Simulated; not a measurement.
# Co2TbB2, PBE: a self-consistent calculation at fixed positions

Program: an electronic-structure code (development build), plane waves with its own PAW datasets. The cell is strained, with displaced atoms. It was generated, and needn't be a real material.

## Input

Lengths are in Å, energies in eV and positions fractional. Keys for the starting density, mixing and convergence are left out.

```yaml
crystal:
  lattice:
    - [-0.014046, 3.668346, 0.077993]
    - [3.581162, -0.014046, -0.018635]
    - [1.808231, 1.723887, -4.663811]
  atoms:
    - { symbol: Co, position: [0.83243, 0.21931, 0.479903] }
    - { symbol: Co, position: [0.21083, 0.720583, 0.522027] }
    - { symbol: Tb, position: [0.021801, 0.946909, 0.99824] }
    - { symbol: B, position: [0.407511, 0.382677, 0.268007] }
    - { symbol: B, position: [0.665809, 0.653832, 0.705721] }
kpoints:
  mp_grid: { grid: [5, 5, 4], shift: [0.5, 0.5, 0.0] }
magnetization:
  spin_polarized: true
scf:
  occupations: { method: fermi_dirac }
hamiltonian:
  pseudopotentials: { kind: paw }
  xc: pbe
basis:
  ecutwfc: 420
```

## Result

- Free energy: -20509.4523 eV per cell, -4101.8905 eV per atom (its zero depends on the PAW datasets)
- Energy extrapolated to zero smearing: -20509.3398 eV per cell
- Valence electrons: 59
- k-points at the start of the run: 51
- Spin: collinear
- Total spin moment of the cell: about 6.0 μB

Electrons near each atom are the smooth valence density's integral over a sphere (radii in Å: Co 1.39, Tb 1.40, B 1.15). The spheres may overlap, only waves up to 11 Å⁻¹ are summed, and the values aren't ionic charges. The spin moments are the program's own, from other spheres that don't overlap.

| Atom | Electrons | Spin moment, μB |
|---|---|---|
| Co 1 | 17.36 | 0.04 |
| Co 2 | 17.36 | 0.04 |
| Tb 3 | 16.80 | 5.92 |
| B 4 | 2.80 | -0.01 |
| B 5 | 2.99 | -0.01 |

Long-wave Fourier components of the smooth valence density, as its integral over the cell times exp(-iG·r), in electrons:

| h k l | d, Å | Re | Im |
|---|---|---|---|
| 0 0 1 | 4.690 | -15.4 | 0.28 |
| 1 0 0 | 3.465 | 20.4 | -2.57 |
| 1 0 1 | 3.365 | 4.03 | -0.36 |
| 0 1 1 | 3.357 | 6.20 | 3.66 |
| 0 1 0 | 3.334 | 9.75 | 4.39 |
| 1 -1 0 | 2.571 | -9.22 | 2.04 |
| 1 1 1 | 2.552 | -10.5 | 0.43 |
| 1 0 -1 | 2.431 | 0.00 | -0.47 |
| 0 1 2 | 2.367 | 15.9 | 4.31 |
| 0 0 2 | 2.345 | 28.4 | -0.34 |
| 0 1 -1 | 2.343 | 12.8 | 3.14 |
| 1 0 2 | 2.330 | 13.0 | -1.51 |
| 1 -1 -1 | 2.291 | 25.2 | -9.88 |
| 1 1 0 | 2.264 | 28.0 | 2.82 |

This state isn't known to be the ground state. An open f shell has many self-consistent states, and a run often ends in a higher one.
